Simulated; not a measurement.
# KNi2In8, r2SCAN: a self-consistent calculation at fixed positions

Program: an electronic-structure code (development build), plane waves with its own PAW datasets. The cell is a crystal's, with a point defect. It was generated, and needn't be a real material.

## Input

Lengths are in Å, energies in eV and positions fractional. Keys for the starting density, mixing and convergence are left out.

```yaml
crystal:
  lattice:
    - [4.502322, 7.668107, -0.032502]
    - [-4.531642, 7.685035, -0.00503]
    - [-0.013243, -0.010446, 4.308022]
  atoms:
    - { symbol: K, position: [0.005708, 0.997247, 0.98689] }
    - { symbol: Ni, position: [0.345131, 0.331926, 0.982485] }
    - { symbol: Ni, position: [0.67393, 0.67108, 0.965802] }
    - { symbol: In, position: [0.161224, 0.255649, 0.514809] }
    - { symbol: In, position: [0.810611, 0.417325, 0.514653] }
    - { symbol: In, position: [0.591803, 0.228769, 0.473388] }
    - { symbol: In, position: [0.794502, 0.78456, 0.487651] }
    - { symbol: In, position: [0.185491, 0.569941, 0.51414] }
    - { symbol: In, position: [0.415126, 0.771578, 0.490902] }
    - { symbol: In, position: [0.506716, 0.49011, 0.002846] }
    - { symbol: In, position: [0.479379, 0.98908, 0.038969] }
kpoints:
  mp_grid: { grid: [3, 3, 4], shift: [0.5, 0.0, 0.0] }
magnetization:
  spin_polarized: false
scf:
  occupations: { method: fermi_dirac }
  lower_state_search: "off"
hamiltonian:
  pseudopotentials: { kind: paw }
  xc: r2scan
basis:
  ecutwfc: 500
```

## Result

- Free energy: -58128.0738 eV per cell, -5284.3703 eV per atom (its zero depends on the PAW datasets)
- Energy extrapolated to zero smearing: -58127.9916 eV per cell
- Valence electrons: 149
- k-points at the start of the run: 19
- Spin: not polarised

Electrons near each atom are the smooth valence density's integral over a sphere (radii in Å: K 1.40, Ni 1.38, In 1.40). The spheres may overlap, only waves up to 11 Å⁻¹ are summed, and the values aren't ionic charges.

| Atom | Electrons |
|---|---|
| K 1 | 7.80 |
| Ni 2 | 17.50 |
| Ni 3 | 17.49 |
| In 4 | 11.40 |
| In 5 | 11.44 |
| In 6 | 11.39 |
| In 7 | 11.37 |
| In 8 | 11.38 |
| In 9 | 11.39 |
| In 10 | 11.55 |
| In 11 | 11.45 |

Long-wave Fourier components of the smooth valence density, as its integral over the cell times exp(-iG·r), in electrons:

| h k l | d, Å | Re | Im |
|---|---|---|---|
| 0 1 0 | 7.799 | -24.4 | -0.73 |
| 1 0 0 | 7.773 | -34.6 | 1.62 |
| 1 1 0 | 7.676 | -18.1 | -1.38 |
| 1 -1 0 | 4.517 | 28.3 | 2.02 |
| 1 2 0 | 4.460 | 15.9 | -6.06 |
| 2 1 0 | 4.446 | 24.0 | -1.48 |
| 0 0 1 | 4.308 | -1.57 | 2.81 |
| 0 2 0 | 3.900 | -16.6 | 8.30 |
| 2 0 0 | 3.886 | -6.85 | -1.16 |
| 2 2 0 | 3.838 | -11.7 | 4.62 |
| 1 0 -1 | 3.780 | -26.0 | -4.62 |
| 0 1 1 | 3.775 | 2.45 | -4.98 |
| 0 1 -1 | 3.766 | 3.72 | 6.53 |
| 1 1 -1 | 3.765 | -4.19 | 0.90 |

This state isn't known to be the ground state.
